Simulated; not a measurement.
# EuNb6Sn6, a composed functional: a self-consistent calculation at fixed positions

Program: an electronic-structure code (development build), plane waves with its own PAW datasets. The cell is a known structure type with other elements put in, at an estimated volume. It was generated, and needn't be a real material.

## Input

Lengths are in Å, energies in eV and positions fractional. Keys for the starting density, mixing and convergence are left out.

```yaml
crystal:
  lattice:
    - [2.867778, 4.967134, 0.0]
    - [-2.867778, 4.967134, 0.0]
    - [0.0, 0.0, 9.476765]
  atoms:
    - { symbol: Eu, position: [0.0, 0.0, 0.5] }
    - { symbol: Nb, position: [0.5, 0.5, 0.25074] }
    - { symbol: Nb, position: [0.5, 0.0, 0.25074] }
    - { symbol: Nb, position: [0.0, 0.5, 0.25074] }
    - { symbol: Nb, position: [0.0, 0.5, 0.74926] }
    - { symbol: Nb, position: [0.5, 0.0, 0.74926] }
    - { symbol: Nb, position: [0.5, 0.5, 0.74926] }
    - { symbol: Sn, position: [0.0, 0.0, 0.17046] }
    - { symbol: Sn, position: [0.0, 0.0, 0.82954] }
    - { symbol: Sn, position: [0.6667, 0.6666, 0.0] }
    - { symbol: Sn, position: [0.3334, 0.3333, 0.0] }
    - { symbol: Sn, position: [0.6667, 0.6666, 0.5] }
    - { symbol: Sn, position: [0.3334, 0.3333, 0.5] }
kpoints:
  mp_grid: { grid: [4, 4, 2], shift: [0.0, 0.0, 0.5] }
magnetization:
  spin_polarized: false
scf:
  occupations: { method: fermi_dirac }
  lower_state_search: "off"
hamiltonian:
  pseudopotentials: { kind: paw }
  xc:
    exchange: { pbe: { weight: 1.0, kappa: 1.271, mu: 0.2515 } }
    correlation: lda
basis:
  ecutwfc: 420
```

## Result

- Free energy: -73322.7962 eV per cell, -5640.2151 eV per atom (its zero depends on the PAW datasets)
- Energy extrapolated to zero smearing: -73322.5261 eV per cell
- Valence electrons: 179
- k-points at the start of the run: 7
- Spin: not polarised

Electrons near each atom are the smooth valence density's integral over a sphere (radii in Å: Eu 1.40, Nb 1.40, Sn 1.40). The spheres may overlap, only waves up to 11 Å⁻¹ are summed, and the values aren't ionic charges.

| Atom | Electrons |
|---|---|
| Eu 1 | 14.83 |
| Nb 2 | 11.49 |
| Nb 3 | 11.49 |
| Nb 4 | 11.49 |
| Nb 5 | 11.49 |
| Nb 6 | 11.49 |
| Nb 7 | 11.49 |
| Sn 8 | 12.46 |
| Sn 9 | 12.46 |
| Sn 10 | 12.49 |
| Sn 11 | 12.49 |
| Sn 12 | 12.59 |
| Sn 13 | 12.59 |

Long-wave Fourier components of the smooth valence density, as its integral over the cell times exp(-iG·r), in electrons:

| h k l | d, Å | Re | Im |
|---|---|---|---|
| 0 0 1 | 9.477 | -3.63 | 0.00 |
| 0 1 0 | 4.967 | -6.72 | -0.01 |
| 1 0 0 | 4.967 | -6.72 | 0.01 |
| 1 1 0 | 4.967 | -6.71 | 0.00 |
| 0 0 2 | 4.738 | -14.1 | 0.00 |
| 0 1 1 | 4.399 | -2.35 | 0.00 |
| 0 1 -1 | 4.399 | -2.35 | 0.00 |
| 1 0 1 | 4.399 | -2.35 | 0.00 |
| 1 0 -1 | 4.399 | -2.35 | 0.00 |
| 1 1 1 | 4.399 | -2.35 | 0.00 |
| 1 1 -1 | 4.399 | -2.35 | 0.00 |
| 0 1 2 | 3.429 | -1.68 | -0.01 |
| 0 1 -2 | 3.429 | -1.68 | -0.01 |
| 1 0 2 | 3.429 | -1.68 | 0.01 |

A later search on this cell and these settings reached a state 3.9 meV per atom lower, so the state above isn't the ground state.
